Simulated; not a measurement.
# O8Mn2W2, a composed functional: a self-consistent calculation at fixed positions

Program: an electronic-structure code (development build), plane waves with its own PAW datasets. The cell matches entry 8103833 of the Crystallography Open Database, at 0.970 times its volume per atom.

## Input

Lengths are in Å, energies in eV and positions fractional. Keys for the starting density, mixing and convergence are left out.

```yaml
crystal:
  lattice:
    - [4.77139933, 0.0, 0.0]
    - [0.0, 5.70192119, 0.0]
    - [0.07556035, 0.0, 4.91930281]
  atoms:
    - { symbol: O, position: [0.2528, 0.3776, 0.108] }
    - { symbol: O, position: [0.7472, 0.3776, 0.392] }
    - { symbol: O, position: [0.7472, 0.6224, 0.892] }
    - { symbol: O, position: [0.2528, 0.6224, 0.608] }
    - { symbol: O, position: [0.21, 0.0987, 0.5568] }
    - { symbol: O, position: [0.79, 0.0987, 0.9432] }
    - { symbol: O, position: [0.79, 0.9013, 0.4432] }
    - { symbol: O, position: [0.21, 0.9013, 0.0568] }
    - { symbol: Mn, position: [0.5, 0.6804, 0.25] }
    - { symbol: Mn, position: [0.5, 0.3196, 0.75] }
    - { symbol: W, position: [0.0, 0.1815, 0.25] }
    - { symbol: W, position: [0.0, 0.8185, 0.75] }
  symmetry: { detect: false, time_reversal: true }
kpoints:
  mp_grid: { grid: [4, 3, 4], shift: [0.5, 0.5, 0.5] }
magnetization:
  spin_polarized: true
scf:
  occupations: { method: methfessel_paxton, width: 0.166 }
  lower_state_search: "off"
hamiltonian:
  pseudopotentials: { kind: paw }
  xc:
    exchange: { pbe: { weight: 1.0, kappa: 1.199, mu: 0.1595 } }
    correlation: { lyp: 1.0 }
basis:
  ecutwfc: 420
```

## Result

- Free energy: -32853.5979 eV per cell, -2737.7998 eV per atom (its zero depends on the PAW datasets)
- Energy extrapolated to zero smearing: -32853.5979 eV per cell
- Valence electrons: 106
- k-points at the start of the run: 24
- Spin: collinear
- Total spin moment of the cell: about 0.0 μB

Electrons near each atom are the smooth valence density's integral over a sphere (radii in Å: O 0.95, Mn 1.40, W 1.40). The spheres may overlap, only waves up to 11 Å⁻¹ are summed, and the values aren't ionic charges. The spin moments are the program's own, from other spheres that don't overlap.

| Atom | Electrons | Spin moment, μB |
|---|---|---|
| O 1 | 5.82 | 0.01 |
| O 2 | 5.82 | 0.01 |
| O 3 | 5.82 | -0.01 |
| O 4 | 5.82 | -0.01 |
| O 5 | 5.83 | 0.02 |
| O 6 | 5.83 | 0.02 |
| O 7 | 5.83 | -0.02 |
| O 8 | 5.83 | -0.02 |
| Mn 9 | 14.21 | -3.98 |
| Mn 10 | 14.21 | 3.98 |
| W 11 | 13.85 | 0.02 |
| W 12 | 13.85 | -0.02 |

Long-wave Fourier components of the smooth valence density, as its integral over the cell times exp(-iG·r), in electrons:

| h k l | d, Å | Re | Im |
|---|---|---|---|
| 0 1 0 | 5.702 | 0.32 | 0.00 |
| 1 0 0 | 4.771 | 0.41 | 0.00 |
| 0 1 1 | 3.725 | 0.28 | 0.00 |
| 0 1 -1 | 3.725 | -0.28 | 0.00 |
| 1 1 0 | 3.659 | 21.0 | 0.00 |
| 1 -1 0 | 3.659 | 21.0 | 0.00 |
| 1 1 1 | 2.953 | -30.4 | 0.00 |
| 1 -1 1 | 2.953 | 30.4 | 0.00 |
| 1 1 -1 | 2.920 | 29.7 | 0.00 |
| 1 -1 -1 | 2.920 | -29.7 | 0.00 |
| 0 2 0 | 2.851 | -15.5 | 0.00 |
| 0 2 1 | 2.467 | -7.67 | 0.00 |
| 0 2 -1 | 2.467 | 7.67 | 0.00 |
| 0 0 2 | 2.460 | -14.3 | 0.00 |

This state isn't known to be the ground state.
